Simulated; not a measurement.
# Rb4Ga4H8, r2SCAN: a self-consistent calculation at fixed positions

Program: an electronic-structure code (development build), plane waves with its own PAW datasets. The cell is strained, with displaced atoms. It was generated, and needn't be a real material.

## Input

Lengths are in Å, energies in eV and positions fractional. Keys for the starting density, mixing and convergence are left out.

```yaml
crystal:
  lattice:
    - [7.30138, 0.01628, 0.069143]
    - [0.009793, 4.392784, 0.035098]
    - [0.088558, 0.074728, 9.369131]
  atoms:
    - { symbol: Rb, position: [0.387107, 0.254289, 0.165236] }
    - { symbol: Rb, position: [0.109808, 0.75158, 0.680157] }
    - { symbol: Rb, position: [0.873315, 0.252359, 0.323022] }
    - { symbol: Rb, position: [0.613995, 0.751372, 0.829643] }
    - { symbol: Ga, position: [0.440779, 0.242697, 0.539058] }
    - { symbol: Ga, position: [0.071681, 0.733647, 0.04345] }
    - { symbol: Ga, position: [0.926455, 0.263218, 0.975122] }
    - { symbol: Ga, position: [0.57661, 0.751887, 0.462849] }
    - { symbol: H, position: [0.223808, 0.250731, 0.478989] }
    - { symbol: H, position: [0.284728, 0.75017, 0.982477] }
    - { symbol: H, position: [0.714238, 0.254361, 0.011393] }
    - { symbol: H, position: [0.784497, 0.732185, 0.509687] }
    - { symbol: H, position: [0.109867, 0.749946, 0.202188] }
    - { symbol: H, position: [0.401343, 0.248477, 0.711543] }
    - { symbol: H, position: [0.615912, 0.755667, 0.299936] }
    - { symbol: H, position: [0.900138, 0.248244, 0.796659] }
kpoints:
  mp_grid: { grid: [3, 4, 2], shift: [0.0, 0.5, 0.0] }
magnetization:
  spin_polarized: false
scf:
  occupations: { method: fermi_dirac, width: 0.0756 }
  lower_state_search: "off"
hamiltonian:
  pseudopotentials: { kind: paw }
  xc: r2scan
basis:
  ecutwfc: 500
```

## Result

- Free energy: -28405.1891 eV per cell, -1775.3243 eV per atom (its zero depends on the PAW datasets)
- Energy extrapolated to zero smearing: -28405.1891 eV per cell
- Valence electrons: 96
- k-points at the start of the run: 12
- Spin: not polarised

Electrons near each atom are the smooth valence density's integral over a sphere (radii in Å: Rb 1.40, Ga 1.40, H 0.66). The spheres may overlap, only waves up to 11 Å⁻¹ are summed, and the values aren't ionic charges.

| Atom | Electrons |
|---|---|
| Rb 1 | 7.48 |
| Rb 2 | 7.47 |
| Rb 3 | 7.49 |
| Rb 4 | 7.47 |
| Ga 5 | 12.33 |
| Ga 6 | 12.46 |
| Ga 7 | 12.38 |
| Ga 8 | 12.50 |
| H 9 | 0.66 |
| H 10 | 0.68 |
| H 11 | 0.71 |
| H 12 | 0.70 |
| H 13 | 0.72 |
| H 14 | 0.68 |
| H 15 | 0.71 |
| H 16 | 0.67 |

Long-wave Fourier components of the smooth valence density, as its integral over the cell times exp(-iG·r), in electrons:

| h k l | d, Å | Re | Im |
|---|---|---|---|
| 0 0 1 | 9.367 | 1.07 | -1.07 |
| 1 0 0 | 7.300 | -0.61 | 1.99 |
| 1 0 1 | 5.811 | 32.2 | -2.47 |
| 1 0 -1 | 5.706 | 30.8 | -0.32 |
| 0 0 2 | 4.684 | 26.0 | -2.30 |
| 0 1 0 | 4.392 | -1.58 | -0.01 |
| 0 1 1 | 4.001 | -9.80 | 0.09 |
| 1 0 2 | 3.976 | -21.1 | -0.51 |
| 0 1 -1 | 3.953 | 4.87 | -0.95 |
| 1 0 -2 | 3.909 | 19.4 | 2.84 |
| 1 1 0 | 3.771 | -1.46 | 0.86 |
| 1 -1 0 | 3.757 | -2.91 | -1.03 |
| 2 0 0 | 3.650 | 25.5 | -1.23 |
| 1 1 1 | 3.527 | 12.7 | -0.76 |

This state isn't known to be the ground state.
